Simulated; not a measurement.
# Ni4S4Tl2, r2SCAN +U: a self-consistent calculation at fixed positions

Program: an electronic-structure code (development build), plane waves with its own PAW datasets. The cell matches entry 1538745 of the Crystallography Open Database, at 0.982 times its volume per atom.

## Input

Lengths are in Å, energies in eV and positions fractional. Keys for the starting density, mixing and convergence are left out.

```yaml
crystal:
  lattice:
    - [0.0, 0.0, 12.69188658]
    - [3.76880453, 0.0, 0.0]
    - [0.0, 3.76880453, 0.0]
  atoms:
    - { symbol: Ni, position: [0.25, 0.0, 0.5], spin: 2.0 }
    - { symbol: Ni, position: [0.75, 0.5, 0.0], spin: 2.0 }
    - { symbol: Ni, position: [0.25, 0.5, 0.0], spin: 2.0 }
    - { symbol: Ni, position: [0.75, 0.0, 0.5], spin: 2.0 }
    - { symbol: S, position: [0.36, 0.0, 0.0] }
    - { symbol: S, position: [0.86, 0.5, 0.5] }
    - { symbol: S, position: [0.14, 0.5, 0.5] }
    - { symbol: S, position: [0.64, 0.0, 0.0] }
    - { symbol: Tl, position: [0.0, 0.0, 0.0] }
    - { symbol: Tl, position: [0.5, 0.5, 0.5] }
kpoints:
  mp_grid: { grid: [2, 5, 5], shift: [0.0, 0.5, 0.5] }
magnetization:
  spin_polarized: true
scf:
  occupations: { method: methfessel_paxton, width: 0.0975 }
hamiltonian:
  pseudopotentials: { kind: paw }
  xc: r2scan
  hubbard:
    projectors: all-electron-ortho-atomic
    sites: [{ species: Ni, l: d, u_eff: 2.76 }]
total_charge: -1
basis:
  ecutwfc: 500
```

## Result

- Free energy: -49910.4694 eV per cell, -4991.0469 eV per atom (its zero depends on the PAW datasets)
- Energy extrapolated to zero smearing: -49910.4694 eV per cell
- Valence electrons: 123
- k-points at the start of the run: 26 (the crystal's symmetry wasn't imposed)
- Spin: collinear
- Total spin moment of the cell: about 5.0 μB

Electrons near each atom are the smooth valence density's integral over a sphere (radii in Å: Ni 1.38, S 1.32, Tl 1.40). The spheres may overlap, only waves up to 11 Å⁻¹ are summed, and the values aren't ionic charges. The spin moments are the program's own, from other spheres that don't overlap.

| Atom | Electrons | Spin moment, μB |
|---|---|---|
| Ni 1 | 17.80 | 1.06 |
| Ni 2 | 17.80 | 1.06 |
| Ni 3 | 17.80 | 1.06 |
| Ni 4 | 17.80 | 1.06 |
| S 5 | 5.53 | 0.13 |
| S 6 | 5.53 | 0.13 |
| S 7 | 5.53 | 0.13 |
| S 8 | 5.53 | 0.13 |
| Tl 9 | 11.27 | 0.02 |
| Tl 10 | 11.27 | 0.02 |

Long-wave Fourier components of the smooth valence density, as its integral over the cell times exp(-iG·r), in electrons:

| h k l | d, Å | Re | Im |
|---|---|---|---|
| 2 0 0 | 6.346 | -48.7 | 0.00 |
| 1 0 1 | 3.613 | 7.56 | -0.03 |
| 1 0 -1 | 3.613 | 7.56 | 0.03 |
| 1 1 0 | 3.613 | 7.56 | 0.00 |
| 1 -1 0 | 3.613 | 7.56 | 0.00 |
| 2 1 0 | 3.240 | 0.05 | 0.00 |
| 2 -1 0 | 3.240 | -0.05 | 0.00 |
| 4 0 0 | 3.173 | 59.7 | 0.00 |
| 3 0 1 | 2.814 | 21.1 | 0.10 |
| 3 0 -1 | 2.814 | 21.1 | -0.10 |
| 3 1 0 | 2.814 | 21.1 | 0.00 |
| 3 -1 0 | 2.814 | 21.1 | 0.00 |
| 0 1 1 | 2.665 | -30.7 | 0.01 |
| 0 1 -1 | 2.665 | -30.7 | -0.01 |

This state isn't known to be the ground state.
